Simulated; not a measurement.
# As2Au6Se6, r2SCAN: a self-consistent calculation at fixed positions

Program: an electronic-structure code (development build), plane waves with its own PAW datasets. The cell is a known structure type with other elements put in, at an estimated volume. It was generated, and needn't be a real material.

## Input

Lengths are in Å, energies in eV and positions fractional. Keys for the starting density, mixing and convergence are left out.

```yaml
crystal:
  lattice:
    - [5.626829, 3.248651, 2.907954]
    - [-5.626829, 3.248651, 2.907954]
    - [0.0, -6.497302, 2.907954]
  atoms:
    - { symbol: As, position: [0.0, 0.0, 0.0] }
    - { symbol: As, position: [0.5, 0.5, 0.5] }
    - { symbol: Au, position: [0.4789, 0.2835, 0.9216] }
    - { symbol: Au, position: [0.9216, 0.4789, 0.2835] }
    - { symbol: Au, position: [0.2835, 0.9216, 0.4789] }
    - { symbol: Au, position: [0.4216, 0.7835, 0.9789] }
    - { symbol: Au, position: [0.7835, 0.9789, 0.4216] }
    - { symbol: Au, position: [0.9789, 0.4216, 0.7835] }
    - { symbol: Se, position: [0.5819, 0.2462, 0.2717] }
    - { symbol: Se, position: [0.2717, 0.5819, 0.2462] }
    - { symbol: Se, position: [0.2462, 0.2717, 0.5819] }
    - { symbol: Se, position: [0.7717, 0.7462, 0.0819] }
    - { symbol: Se, position: [0.7462, 0.0819, 0.7717] }
    - { symbol: Se, position: [0.0819, 0.7717, 0.7462] }
kpoints:
  mp_grid: { grid: [3, 3, 3], shift: [0.0, 0.0, 0.0] }
magnetization:
  spin_polarized: false
scf:
  occupations: { method: fermi_dirac }
  lower_state_search: "off"
hamiltonian:
  pseudopotentials: { kind: paw }
  xc: r2scan
basis:
  ecutwfc: 500
```

## Result

- Free energy: -121578.6573 eV per cell, -8684.1898 eV per atom (its zero depends on the PAW datasets)
- Energy extrapolated to zero smearing: -121578.6569 eV per cell
- Valence electrons: 240
- k-points at the start of the run: 6
- Spin: not polarised

Electrons near each atom are the smooth valence density's integral over a sphere (radii in Å: As 1.40, Au 1.40, Se 1.40). The spheres may overlap, only waves up to 11 Å⁻¹ are summed, and the values aren't ionic charges.

| Atom | Electrons |
|---|---|
| As 1 | 14.03 |
| As 2 | 14.03 |
| Au 3 | 17.83 |
| Au 4 | 17.83 |
| Au 5 | 17.83 |
| Au 6 | 17.83 |
| Au 7 | 17.83 |
| Au 8 | 17.83 |
| Se 9 | 15.12 |
| Se 10 | 15.12 |
| Se 11 | 15.12 |
| Se 12 | 15.12 |
| Se 13 | 15.12 |
| Se 14 | 15.12 |

Long-wave Fourier components of the smooth valence density, as its integral over the cell times exp(-iG·r), in electrons:

| h k l | d, Å | Re | Im |
|---|---|---|---|
| 0 1 -1 | 5.627 | -11.8 | 0.00 |
| 1 0 -1 | 5.627 | -11.8 | 0.00 |
| 1 -1 0 | 5.627 | -11.8 | 0.00 |
| 1 1 0 | 3.981 | 12.1 | 29.2 |
| 0 1 1 | 3.981 | 12.1 | 29.2 |
| 1 0 1 | 3.981 | 12.1 | 29.2 |
| 0 2 -1 | 3.393 | -25.8 | 11.6 |
| 1 -2 0 | 3.393 | 25.8 | 11.6 |
| 2 0 -1 | 3.393 | 25.8 | -11.6 |
| 2 -1 0 | 3.393 | -25.8 | 11.6 |
| 0 1 -2 | 3.393 | 25.8 | 11.6 |
| 1 0 -2 | 3.393 | -25.8 | -11.6 |
| 0 0 2 | 3.250 | 3.20 | 23.4 |
| 0 2 0 | 3.250 | 3.20 | 23.4 |

This state isn't known to be the ground state.
